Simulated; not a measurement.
# Ag2Mg2LaSb, PBE: a self-consistent calculation at fixed positions

Program: an electronic-structure code (development build), plane waves with its own PAW datasets. The cell is a crystal's, with a point defect. It was generated, and needn't be a real material.

## Input

Lengths are in Å, energies in eV and positions fractional. Keys for the starting density, mixing and convergence are left out.

```yaml
crystal:
  lattice:
    - [-3.596935, 6.905695, 3.389327]
    - [3.389791, -0.107522, 3.397227]
    - [3.377517, 3.390762, -0.095248]
  atoms:
    - { symbol: Ag, position: [0.121097, 0.405283, 0.233533] }
    - { symbol: Ag, position: [0.651251, 0.895099, 0.193841] }
    - { symbol: Mg, position: [0.235057, 0.733764, 0.530762] }
    - { symbol: Mg, position: [0.753174, 0.241287, 0.495836] }
    - { symbol: La, position: [0.007552, 0.02248, 0.019054] }
    - { symbol: Sb, position: [0.497887, 0.482203, 0.999038] }
kpoints:
  mp_grid: { grid: [3, 4, 5], shift: [0.5, 0.5, 0.0] }
magnetization:
  spin_polarized: false
scf:
  occupations: { method: fermi_dirac, width: 0.0816 }
  lower_state_search: "off"
hamiltonian:
  pseudopotentials: { kind: paw }
  xc: pbe
basis:
  ecutwfc: 420
```

## Result

- Free energy: -31763.2570 eV per cell, -5293.8762 eV per atom (its zero depends on the PAW datasets)
- Energy extrapolated to zero smearing: -31763.2234 eV per cell
- Valence electrons: 84
- k-points at the start of the run: 30
- Spin: not polarised

Electrons near each atom are the smooth valence density's integral over a sphere (radii in Å: Ag 1.40, Mg 1.40, La 1.40, Sb 1.40). The spheres may overlap, only waves up to 11 Å⁻¹ are summed, and the values aren't ionic charges.

| Atom | Electrons |
|---|---|
| Ag 1 | 18.24 |
| Ag 2 | 18.10 |
| Mg 3 | 8.88 |
| Mg 4 | 8.85 |
| La 5 | 8.30 |
| Sb 6 | 12.96 |

Long-wave Fourier components of the smooth valence density, as its integral over the cell times exp(-iG·r), in electrons:

| h k l | d, Å | Re | Im |
|---|---|---|---|
| 1 0 0 | 8.031 | -0.81 | 1.65 |
| 0 1 0 | 4.165 | -5.90 | -1.38 |
| 1 0 1 | 4.159 | -4.89 | -0.77 |
| 0 1 1 | 4.065 | -3.39 | 0.72 |
| 1 -1 0 | 4.021 | -1.76 | 29.7 |
| 2 0 0 | 4.015 | -3.02 | -30.5 |
| 0 0 1 | 4.002 | 7.75 | -28.2 |
| 1 1 1 | 3.857 | 0.28 | 28.5 |
| 2 0 1 | 3.446 | 2.13 | -3.24 |
| 1 1 0 | 3.441 | 2.53 | 8.33 |
| 1 -1 -1 | 3.433 | 2.87 | 4.39 |
| 2 -1 0 | 3.210 | -10.5 | 5.13 |
| 1 0 -1 | 3.193 | -10.1 | 5.12 |
| 2 1 1 | 3.087 | -6.17 | -2.01 |

This state isn't known to be the ground state.
